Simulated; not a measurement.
# Sb2Li2O6, a composed functional: a self-consistent calculation at fixed positions

Program: an electronic-structure code (development build), plane waves with its own PAW datasets. The cell is a known structure type with other elements put in, at an estimated volume, with no exact symmetry. It was generated, and needn't be a real material.

## Input

Lengths are in Å, energies in eV and positions fractional. Keys for the starting density, mixing and convergence are left out.

```yaml
crystal:
  lattice:
    - [2.475699, 4.48957268, 0.00055113]
    - [-2.4203748, 4.45763044, -0.07207939]
    - [0.05311155, -3.02308458, 5.11116199]
  atoms:
    - { symbol: Sb, position: [0.333833, 0.340754, 0.014076] }
    - { symbol: Sb, position: [0.652271, 0.659803, 0.981451] }
    - { symbol: Li, position: [0.146782, 0.135293, 0.422643] }
    - { symbol: Li, position: [0.863738, 0.867826, 0.58306] }
    - { symbol: O, position: [0.290686, 0.556163, 0.789036] }
    - { symbol: O, position: [0.930701, 0.296452, 0.784521] }
    - { symbol: O, position: [0.546146, 0.939199, 0.778924] }
    - { symbol: O, position: [0.700705, 0.443984, 0.216391] }
    - { symbol: O, position: [0.055446, 0.697885, 0.210995] }
    - { symbol: O, position: [0.453263, 0.071961, 0.224531] }
kpoints:
  mp_grid: { grid: [4, 5, 4], shift: [0.5, 0.0, 0.5] }
magnetization:
  spin_polarized: false
scf:
  occupations: { method: fermi_dirac }
  lower_state_search: "off"
hamiltonian:
  pseudopotentials: { kind: paw }
  xc: { exchange: rpw86, correlation: lda }
basis:
  ecutwfc: 420
```

## Result

- Free energy: -17088.3922 eV per cell, -1708.8392 eV per atom (its zero depends on the PAW datasets)
- Energy extrapolated to zero smearing: -17088.3922 eV per cell
- Valence electrons: 72
- k-points at the start of the run: 40
- Spin: not polarised

Electrons near each atom are the smooth valence density's integral over a sphere (radii in Å: Sb 1.40, Li 1.40, O 0.95). The spheres may overlap, only waves up to 11 Å⁻¹ are summed, and the values aren't ionic charges.

| Atom | Electrons |
|---|---|
| Sb 1 | 14.54 |
| Sb 2 | 14.44 |
| Li 3 | 2.76 |
| Li 4 | 2.83 |
| O 5 | 5.89 |
| O 6 | 5.92 |
| O 7 | 5.88 |
| O 8 | 5.85 |
| O 9 | 5.93 |
| O 10 | 5.88 |

Long-wave Fourier components of the smooth valence density, as its integral over the cell times exp(-iG·r), in electrons:

| h k l | d, Å | Re | Im |
|---|---|---|---|
| 0 0 1 | 5.085 | 26.2 | 0.35 |
| 1 1 -1 | 4.311 | -11.9 | -0.35 |
| 1 0 0 | 4.174 | -12.1 | -0.25 |
| 0 1 0 | 4.077 | -12.0 | -0.41 |
| 1 1 0 | 3.831 | -12.4 | 0.22 |
| 0 1 -1 | 3.780 | -13.2 | -0.03 |
| 1 0 -1 | 3.729 | -12.8 | -0.52 |
| 1 1 -2 | 2.926 | -11.7 | -0.46 |
| 1 0 1 | 2.884 | -11.5 | -0.41 |
| 0 1 1 | 2.799 | -13.0 | 0.39 |
| 2 1 -1 | 2.561 | 7.33 | -0.05 |
| 0 0 2 | 2.543 | -5.29 | 0.56 |
| 1 2 -1 | 2.532 | 7.38 | 0.34 |
| 0 1 -2 | 2.522 | -5.44 | 0.50 |

This state isn't known to be the ground state.
